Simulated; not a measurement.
# Ni2InZr, HSE06: a self-consistent calculation at fixed positions

Program: an electronic-structure code (development build), plane waves with its own PAW datasets. The cell is a known structure type with other elements put in, at an estimated volume. It was generated, and needn't be a real material.

## Input

Lengths are in Å, energies in eV and positions fractional. Keys for the starting density, mixing and convergence are left out.

```yaml
crystal:
  lattice:
    - [0.0, 3.1219378, 3.1219378]
    - [3.1219378, 0.0, 3.1219378]
    - [3.1219378, 3.1219378, 0.0]
  atoms:
    - { symbol: Ni, position: [0.25, 0.25, 0.25], spin: 2.0 }
    - { symbol: Ni, position: [0.75, 0.75, 0.75], spin: 2.0 }
    - { symbol: In, position: [0.0, 0.0, 0.0], spin: 0.0 }
    - { symbol: Zr, position: [0.5, 0.5, 0.5], spin: 0.0 }
kpoints:
  mp_grid: { grid: [5, 5, 5], shift: [0, 0, 0] }
magnetization:
  spin_polarized: true
scf:
  occupations: { method: fermi_dirac }
hamiltonian:
  pseudopotentials: { kind: paw }
  xc: hse06
basis:
  ecutwfc: 420
```

## Result

- Free energy: -21465.1160 eV per cell, -5366.2790 eV per atom (its zero depends on the PAW datasets)
- Energy extrapolated to zero smearing: -21465.1023 eV per cell
- Valence electrons: 61
- k-points at the start of the run: 10
- Spin: collinear
- Total spin moment of the cell: about 1.2 μB

Electrons near each atom are the smooth valence density's integral over a sphere (radii in Å: Ni 1.38, In 1.40, Zr 1.40). The spheres may overlap, only waves up to 11 Å⁻¹ are summed, and the values aren't ionic charges. The spin moments are the program's own, from other spheres that don't overlap.

| Atom | Electrons | Spin moment, μB |
|---|---|---|
| Ni 1 | 17.80 | 0.69 |
| Ni 2 | 17.80 | 0.69 |
| In 3 | 11.69 | 0.01 |
| Zr 4 | 10.00 | -0.04 |

Long-wave Fourier components of the smooth valence density, as its integral over the cell times exp(-iG·r), in electrons:

| h k l | d, Å | Re | Im |
|---|---|---|---|
| 0 1 0 | 3.605 | 1.65 | 0.00 |
| 1 0 0 | 3.605 | 1.65 | 0.00 |
| 1 1 1 | 3.605 | 1.65 | 0.00 |
| 0 0 1 | 3.605 | 1.65 | 0.00 |
| 1 1 0 | 3.122 | -13.9 | 0.00 |
| 0 1 1 | 3.122 | -13.8 | 0.00 |
| 1 0 1 | 3.122 | -13.9 | 0.00 |
| 1 2 1 | 2.208 | 31.8 | 0.00 |
| 1 -1 0 | 2.208 | 31.8 | 0.00 |
| 2 1 1 | 2.208 | 31.9 | 0.00 |
| 0 1 -1 | 2.208 | 31.9 | 0.00 |
| 1 0 -1 | 2.208 | 31.8 | 0.00 |
| 1 1 2 | 2.208 | 31.8 | 0.00 |
| 1 2 0 | 1.883 | 1.56 | 0.00 |

This state isn't known to be the ground state.
